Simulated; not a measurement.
# Cl6AuK2, PBE: a self-consistent calculation at fixed positions

Program: an electronic-structure code (development build), plane waves with its own PAW datasets. The cell is a known structure type with other elements put in, at an estimated volume. It was generated, and needn't be a real material.

## Input

Lengths are in Å, energies in eV and positions fractional. Keys for the starting density, mixing and convergence are left out.

```yaml
crystal:
  lattice:
    - [6.775999, 0.0, 0.0]
    - [-3.387999, 5.868191, 0.0]
    - [0.0, 0.0, 5.458443]
  atoms:
    - { symbol: Cl, position: [0.15, 0.85, 0.25] }
    - { symbol: Cl, position: [0.15, 0.3, 0.25] }
    - { symbol: Cl, position: [0.7, 0.85, 0.25] }
    - { symbol: Cl, position: [0.85, 0.15, 0.75] }
    - { symbol: Cl, position: [0.3, 0.15, 0.75] }
    - { symbol: Cl, position: [0.85, 0.7, 0.75] }
    - { symbol: Au, position: [0.0, 0.0, 0.0] }
    - { symbol: K, position: [0.3333, 0.6667, 0.74] }
    - { symbol: K, position: [0.6667, 0.3333, 0.26] }
kpoints:
  mp_grid: { grid: [3, 3, 4], shift: [0.0, 0.0, 0.0] }
magnetization:
  spin_polarized: false
scf:
  occupations: { method: tetrahedron }
  lower_state_search: "off"
hamiltonian:
  pseudopotentials: { kind: paw }
  xc: pbe
basis:
  ecutwfc: 420
```

## Result

- Free energy: -22708.0056 eV per cell, -2523.1117 eV per atom (its zero depends on the PAW datasets)
- Valence electrons: 79
- k-points at the start of the run: 14
- Spin: not polarised

Electrons near each atom are the smooth valence density's integral over a sphere (radii in Å: Cl 1.28, Au 1.40, K 1.40). The spheres may overlap, only waves up to 11 Å⁻¹ are summed, and the values aren't ionic charges.

| Atom | Electrons |
|---|---|
| Cl 1 | 6.34 |
| Cl 2 | 6.34 |
| Cl 3 | 6.34 |
| Cl 4 | 6.34 |
| Cl 5 | 6.34 |
| Cl 6 | 6.34 |
| Au 7 | 18.62 |
| K 8 | 7.80 |
| K 9 | 7.80 |

Long-wave Fourier components of the smooth valence density, as its integral over the cell times exp(-iG·r), in electrons:

| h k l | d, Å | Re | Im |
|---|---|---|---|
| 1 0 0 | 5.868 | 19.2 | 0.00 |
| 0 1 0 | 5.868 | 19.2 | 0.00 |
| 1 -1 0 | 5.868 | 19.1 | 0.00 |
| 0 0 1 | 5.458 | 15.2 | 0.00 |
| 1 0 1 | 3.997 | 18.6 | 0.00 |
| 1 0 -1 | 3.997 | 9.94 | 0.00 |
| 0 1 1 | 3.997 | 9.94 | 0.00 |
| 0 1 -1 | 3.997 | 18.6 | 0.00 |
| 1 -1 1 | 3.997 | 9.94 | 0.00 |
| 1 -1 -1 | 3.997 | 18.6 | 0.00 |
| 1 1 0 | 3.388 | 16.2 | 0.00 |
| 1 -2 0 | 3.388 | 16.2 | 0.00 |
| 2 -1 0 | 3.388 | 16.2 | 0.00 |
| 2 0 0 | 2.934 | -3.35 | 0.00 |

This state isn't known to be the ground state.
